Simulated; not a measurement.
# O2Ni4S8, a composed functional: a self-consistent calculation at fixed positions

Program: an electronic-structure code (development build), plane waves with its own PAW datasets. The cell is a slab in vacuum. It was generated, and needn't be a real material.

## Input

Lengths are in Å, energies in eV and positions fractional. Keys for the starting density, mixing and convergence are left out.

```yaml
crystal:
  lattice:
    - [6.636585, 0.0, 0.0]
    - [-3.49675, 10.734304, 0.0]
    - [0.0, 0.0, 11.958595]
  atoms:
    - { symbol: O, position: [0.297854, 0.917993, 0.116051] }
    - { symbol: O, position: [0.064384, 0.503079, 0.160246] }
    - { symbol: Ni, position: [0.565555, 0.445874, 0.056341] }
    - { symbol: Ni, position: [0.680023, 0.249886, 0.122566] }
    - { symbol: Ni, position: [0.128915, 0.206197, 0.117644] }
    - { symbol: Ni, position: [0.702462, 0.750145, 0.150192] }
    - { symbol: S, position: [0.375036, 0.116667, 0.074014] }
    - { symbol: S, position: [0.814154, 0.586608, 0.06928] }
    - { symbol: S, position: [0.001643, 0.871547, 0.181038] }
    - { symbol: S, position: [0.842962, 0.096171, 0.089319] }
    - { symbol: S, position: [0.532294, 0.871487, 0.206842] }
    - { symbol: S, position: [0.998325, 0.348388, 0.193463] }
    - { symbol: S, position: [0.482582, 0.346822, 0.21241] }
    - { symbol: S, position: [0.371715, 0.565424, 0.064675] }
kpoints:
  mp_grid: { grid: [3, 2, 1], shift: [0.0, 0.0, 0.0] }
magnetization:
  spin_polarized: false
scf:
  occupations: { method: fermi_dirac }
  lower_state_search: "off"
hamiltonian:
  pseudopotentials: { kind: paw }
  xc: { exchange: r2scan, correlation: pbesol }
basis:
  ecutwfc: 500
```

## Result

- Free energy: -31795.2147 eV per cell, -2271.0868 eV per atom (its zero depends on the PAW datasets)
- Energy extrapolated to zero smearing: -31795.0063 eV per cell
- Valence electrons: 132
- k-points at the start of the run: 4
- Spin: not polarised

Electrons near each atom are the smooth valence density's integral over a sphere (radii in Å: O 0.95, Ni 1.38, S 1.32). The spheres may overlap, only waves up to 11 Å⁻¹ are summed, and the values aren't ionic charges.

| Atom | Electrons |
|---|---|
| O 1 | 5.37 |
| O 2 | 5.55 |
| Ni 3 | 18.20 |
| Ni 4 | 17.87 |
| Ni 5 | 17.99 |
| Ni 6 | 17.73 |
| S 7 | 5.21 |
| S 8 | 5.46 |
| S 9 | 5.20 |
| S 10 | 5.42 |
| S 11 | 5.10 |
| S 12 | 5.65 |
| S 13 | 5.27 |
| S 14 | 5.10 |

Long-wave Fourier components of the smooth valence density, as its integral over the cell times exp(-iG·r), in electrons:

| h k l | d, Å | Re | Im |
|---|---|---|---|
| 0 0 1 | 11.959 | 87.4 | -85.0 |
| 0 1 0 | 10.734 | -12.2 | -22.4 |
| 0 1 1 | 7.988 | -23.0 | -16.1 |
| 0 1 -1 | 7.988 | -0.09 | -21.4 |
| 1 -1 0 | 6.370 | 21.6 | -6.87 |
| 1 0 0 | 6.310 | -14.4 | 20.1 |
| 0 0 2 | 5.979 | 3.87 | -96.7 |
| 1 -1 1 | 5.622 | 17.5 | -19.9 |
| 1 -1 -1 | 5.622 | 16.4 | 2.07 |
| 1 0 1 | 5.581 | 0.62 | 17.5 |
| 1 0 -1 | 5.581 | -26.3 | 9.34 |
| 0 2 0 | 5.367 | -21.5 | 7.50 |
| 0 1 2 | 5.224 | -29.1 | -5.17 |
| 0 1 -2 | 5.224 | 8.32 | -14.3 |

This state isn't known to be the ground state.
